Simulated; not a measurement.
# Se4S4GaSrCu2, PBEsol: a self-consistent calculation at fixed positions

Program: an electronic-structure code (development build), plane waves with its own PAW datasets. The cell is a stack of two films. It was generated, and needn't be a real material.

## Input

Lengths are in Å, energies in eV and positions fractional. Keys for the starting density, mixing and convergence are left out.

```yaml
crystal:
  lattice:
    - [4.077261, -0.006687, 0.005915]
    - [2.04442, -3.505852, 0.015129]
    - [0.026235, -0.062336, 17.635401]
  atoms:
    - { symbol: Se, position: [0.518581, 0.895813, 0.118095] }
    - { symbol: Se, position: [0.85967, 0.264781, 0.27585] }
    - { symbol: Se, position: [0.209213, 0.595894, 0.442962] }
    - { symbol: Se, position: [0.506147, 0.911298, 0.585032] }
    - { symbol: S, position: [0.858895, 0.223505, 0.038189] }
    - { symbol: S, position: [0.238531, 0.561025, 0.194126] }
    - { symbol: S, position: [0.517431, 0.923282, 0.361768] }
    - { symbol: S, position: [0.86281, 0.280704, 0.506023] }
    - { symbol: Ga, position: [0.792231, 0.60523, 0.729835] }
    - { symbol: Sr, position: [0.122637, 0.018086, 0.888644] }
    - { symbol: Cu, position: [0.402557, 0.324547, 0.74912] }
    - { symbol: Cu, position: [0.085094, 0.946499, 0.70548] }
kpoints:
  mp_grid: { grid: [5, 5, 1], shift: [0.0, 0.5, 0.0] }
magnetization:
  spin_polarized: true
scf:
  occupations: { method: fermi_dirac }
hamiltonian:
  pseudopotentials: { kind: paw }
  xc: pbesol
basis:
  ecutwfc: 420
```

## Result

- Free energy: -45647.2956 eV per cell, -3803.9413 eV per atom (its zero depends on the PAW datasets)
- Energy extrapolated to zero smearing: -45647.1845 eV per cell
- Valence electrons: 149
- k-points at the start of the run: 13
- Spin: collinear, with every site's spin moment under 0.01 μB

Electrons near each atom are the smooth valence density's integral over a sphere (radii in Å: Se 1.40, S 1.32, Ga 1.40, Sr 1.40, Cu 1.40). The spheres may overlap, only waves up to 11 Å⁻¹ are summed, and the values aren't ionic charges.

| Atom | Electrons |
|---|---|
| Se 1 | 14.66 |
| Se 2 | 14.70 |
| Se 3 | 14.80 |
| Se 4 | 14.80 |
| S 5 | 5.11 |
| S 6 | 5.06 |
| S 7 | 5.01 |
| S 8 | 5.12 |
| Ga 9 | 12.48 |
| Sr 10 | 8.02 |
| Cu 11 | 18.88 |
| Cu 12 | 18.82 |

Long-wave Fourier components of the smooth valence density, as its integral over the cell times exp(-iG·r), in electrons:

| h k l | d, Å | Re | Im |
|---|---|---|---|
| 0 0 1 | 17.635 | -20.7 | 21.0 |
| 0 0 2 | 8.818 | -33.4 | -19.0 |
| 0 0 3 | 5.878 | 4.44 | -33.2 |
| 0 0 4 | 4.409 | 22.7 | 12.9 |
| 1 1 0 | 3.529 | 3.47 | -9.15 |
| 0 0 5 | 3.527 | -29.3 | 17.5 |
| 1 0 0 | 3.519 | -4.61 | -9.49 |
| 0 1 0 | 3.502 | 13.7 | 1.33 |
| 1 1 1 | 3.464 | -8.81 | -7.87 |
| 1 1 -1 | 3.456 | 6.34 | -7.02 |
| 1 0 -1 | 3.451 | -14.3 | 6.32 |
| 1 0 1 | 3.450 | 11.7 | 7.03 |
| 0 1 1 | 3.440 | 4.24 | -1.02 |
| 0 1 -1 | 3.431 | 9.43 | -14.0 |

This state isn't known to be the ground state.
